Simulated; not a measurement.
# CuTb, PBE +U: a self-consistent calculation at fixed positions

Program: an electronic-structure code (development build), plane waves with its own PAW datasets. The cell matches entry 1524957 of the Crystallography Open Database, at 1.024 times its volume per atom.

## Input

Lengths are in Å, energies in eV and positions fractional. Keys for the starting density, mixing and convergence are left out.

```yaml
crystal:
  lattice:
    - [3.48386533, 0.0, 0.0]
    - [0.0, 3.48386533, 0.0]
    - [0.0, 0.0, 3.52518395]
  atoms:
    - { symbol: Cu, position: [0.0, 0.0, 0.0], spin: 1.0 }
    - { symbol: Tb, position: [0.5, 0.5, 0.5], spin: 6.0 }
kpoints:
  mp_grid: { grid: [5, 5, 5], shift: [0.0, 0.0, 0.0] }
magnetization:
  spin_polarized: true
scf:
  occupations: { method: fermi_dirac }
hamiltonian:
  pseudopotentials: { kind: paw }
  xc: pbe
  hubbard:
    projectors: all-electron-ortho-atomic
    sites: [{ species: Tb, l: f, u_eff: 5.3 }]
basis:
  ecutwfc: 420
```

## Result

- Free energy: -16569.0295 eV per cell, -8284.5147 eV per atom (its zero depends on the PAW datasets)
- Energy extrapolated to zero smearing: -16569.0053 eV per cell
- Valence electrons: 38
- k-points at the start of the run: 63 (the crystal's symmetry wasn't imposed)
- Spin: collinear
- Total spin moment of the cell: about 6.2 μB

Electrons near each atom are the smooth valence density's integral over a sphere (radii in Å: Cu 1.40, Tb 1.40). The spheres may overlap, only waves up to 11 Å⁻¹ are summed, and the values aren't ionic charges. The spin moments are the program's own, from other spheres that don't overlap.

| Atom | Electrons | Spin moment, μB |
|---|---|---|
| Cu 1 | 18.43 | 0.00 |
| Tb 2 | 16.65 | 6.10 |

Eigenvalues of the Hubbard occupation matrices (spin up; spin down):

- Tb 2 4f: 1.00 1.00 1.00 1.00 1.00 1.00 1.00; 0.00 0.00 0.00 0.01 0.01 0.01 1.00

Long-wave Fourier components of the smooth valence density, as the integral over the cell of the density times exp(-iG·r), in electrons:

| h k l | d, Å | Re | Im |
|---|---|---|---|
| 0 0 1 | 3.525 | 2.76 | 0.00 |
| 0 1 0 | 3.484 | 2.79 | 0.00 |
| 1 0 0 | 3.484 | 2.79 | 0.00 |
| 0 1 1 | 2.478 | 22.8 | 0.00 |
| 0 1 -1 | 2.478 | 22.8 | 0.00 |
| 1 0 1 | 2.478 | 22.8 | 0.00 |
| 1 0 -1 | 2.478 | 22.8 | 0.00 |
| 1 1 0 | 2.463 | 22.7 | 0.00 |
| 1 -1 0 | 2.463 | 22.7 | 0.00 |
| 1 1 1 | 2.019 | 3.63 | 0.00 |
| 1 1 -1 | 2.019 | 3.63 | 0.00 |
| 1 -1 1 | 2.019 | 3.63 | 0.00 |
| 1 -1 -1 | 2.019 | 3.61 | 0.00 |
| 0 0 2 | 1.763 | 16.4 | 0.00 |

This state isn't known to be the ground state. An open f shell has many self-consistent states, and a run often ends in a higher one.
